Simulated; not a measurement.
# Rh4Sr4WO6Fe, a composed functional +U: a self-consistent calculation at fixed positions

Program: an electronic-structure code (development build), plane waves with its own PAW datasets. The cell is a stack of two films. It was generated, and needn't be a real material.

## Input

Lengths are in Å, energies in eV and positions fractional. Keys for the starting density, mixing and convergence are left out.

```yaml
crystal:
  lattice:
    - [5.467393, -0.068827, 0.015708]
    - [2.793302, -4.841869, 0.0036]
    - [0.02882, 0.009012, 10.38999]
  atoms:
    - { symbol: Rh, position: [0.250295, 0.394566, 0.083147], spin: 1.0 }
    - { symbol: Rh, position: [0.414815, 0.556207, 0.294552], spin: 1.0 }
    - { symbol: Rh, position: [0.748973, 0.397087, 0.077442], spin: 1.0 }
    - { symbol: Rh, position: [0.257179, 0.888357, 0.077806], spin: 1.0 }
    - { symbol: Sr, position: [0.755846, 0.894641, 0.241028], spin: 0.0 }
    - { symbol: Sr, position: [0.082235, 0.239436, 0.347624], spin: 0.0 }
    - { symbol: Sr, position: [0.98467, 0.360133, 0.647932], spin: 0.0 }
    - { symbol: Sr, position: [0.636017, 0.059197, 0.876958], spin: 0.0 }
    - { symbol: W, position: [0.634763, 0.035061, 0.531948], spin: 1.0 }
    - { symbol: O, position: [0.123013, 0.539356, 0.891017], spin: 0.0 }
    - { symbol: O, position: [0.959753, 0.875976, 0.642542], spin: 0.0 }
    - { symbol: O, position: [0.485626, 0.885341, 0.640076], spin: 0.0 }
    - { symbol: O, position: [0.675783, 0.522654, 0.885846], spin: 0.0 }
    - { symbol: O, position: [0.497887, 0.340192, 0.634235], spin: 0.0 }
    - { symbol: O, position: [0.140374, 0.05439, 0.890297], spin: 0.0 }
    - { symbol: Fe, position: [0.328585, 0.697065, 0.761428], spin: 4.0 }
kpoints:
  mp_grid: { grid: [4, 4, 2], shift: [0.0, 0.5, 0.0] }
magnetization:
  spin_polarized: true
scf:
  occupations: { method: fermi_dirac }
hamiltonian:
  pseudopotentials: { kind: paw }
  xc:
    exchange: { pbe: { weight: 1.0, kappa: 1.047, mu: 0.2257 } }
    correlation: pbe
  hubbard:
    projectors: all-electron-ortho-atomic
    sites:
      - { species: Fe, l: d, u_eff: 2.5 }
      - { species: W, l: d, u_eff: 1.22 }
basis:
  ecutwfc: 420
```

## Result

- Free energy: -58140.5510 eV per cell, -3633.7844 eV per atom (its zero depends on the PAW datasets)
- Energy extrapolated to zero smearing: -58140.3190 eV per cell
- Valence electrons: 174
- k-points at the start of the run: 16
- Spin: collinear
- Total spin moment of the cell: about 1.0 μB

Electrons near each atom are the smooth valence density's integral over a sphere (radii in Å: Rh 1.40, Sr 1.40, W 1.40, O 0.95, Fe 1.40). The spheres may overlap, only waves up to 11 Å⁻¹ are summed, and the values aren't ionic charges. The spin moments are the program's own, from other spheres that don't overlap.

| Atom | Electrons | Spin moment, μB |
|---|---|---|
| Rh 1 | 16.16 | -0.15 |
| Rh 2 | 16.07 | 0.10 |
| Rh 3 | 16.14 | -0.14 |
| Rh 4 | 16.11 | -0.19 |
| Sr 5 | 8.19 | -0.06 |
| Sr 6 | 8.18 | -0.06 |
| Sr 7 | 8.02 | -0.02 |
| Sr 8 | 8.07 | 0.00 |
| W 9 | 13.18 | -0.39 |
| O 10 | 5.49 | -0.17 |
| O 11 | 5.69 | -0.03 |
| O 12 | 5.77 | 0.00 |
| O 13 | 5.53 | -0.08 |
| O 14 | 5.76 | -0.01 |
| O 15 | 5.53 | -0.10 |
| Fe 16 | 15.36 | 3.31 |

Long-wave Fourier components of the smooth valence density, as its integral over the cell times exp(-iG·r), in electrons:

| h k l | d, Å | Re | Im |
|---|---|---|---|
| 0 0 1 | 10.390 | 25.3 | 0.73 |
| 0 0 2 | 5.195 | -4.47 | -24.2 |
| 0 1 0 | 4.806 | -11.3 | 0.01 |
| 1 1 0 | 4.803 | 20.0 | -1.57 |
| 1 0 0 | 4.701 | -18.2 | -18.2 |
| 1 1 1 | 4.367 | 8.76 | -15.8 |
| 0 1 -1 | 4.365 | -6.46 | -12.2 |
| 0 1 1 | 4.359 | -25.5 | 9.90 |
| 1 1 -1 | 4.353 | 12.3 | -14.5 |
| 1 0 1 | 4.293 | 3.79 | -14.9 |
| 1 0 -1 | 4.274 | 7.78 | -15.5 |
| 1 1 2 | 3.534 | -16.9 | 0.36 |
| 0 1 -2 | 3.531 | 15.8 | -19.0 |
| 0 1 2 | 3.525 | 6.17 | -23.5 |

This state isn't known to be the ground state.
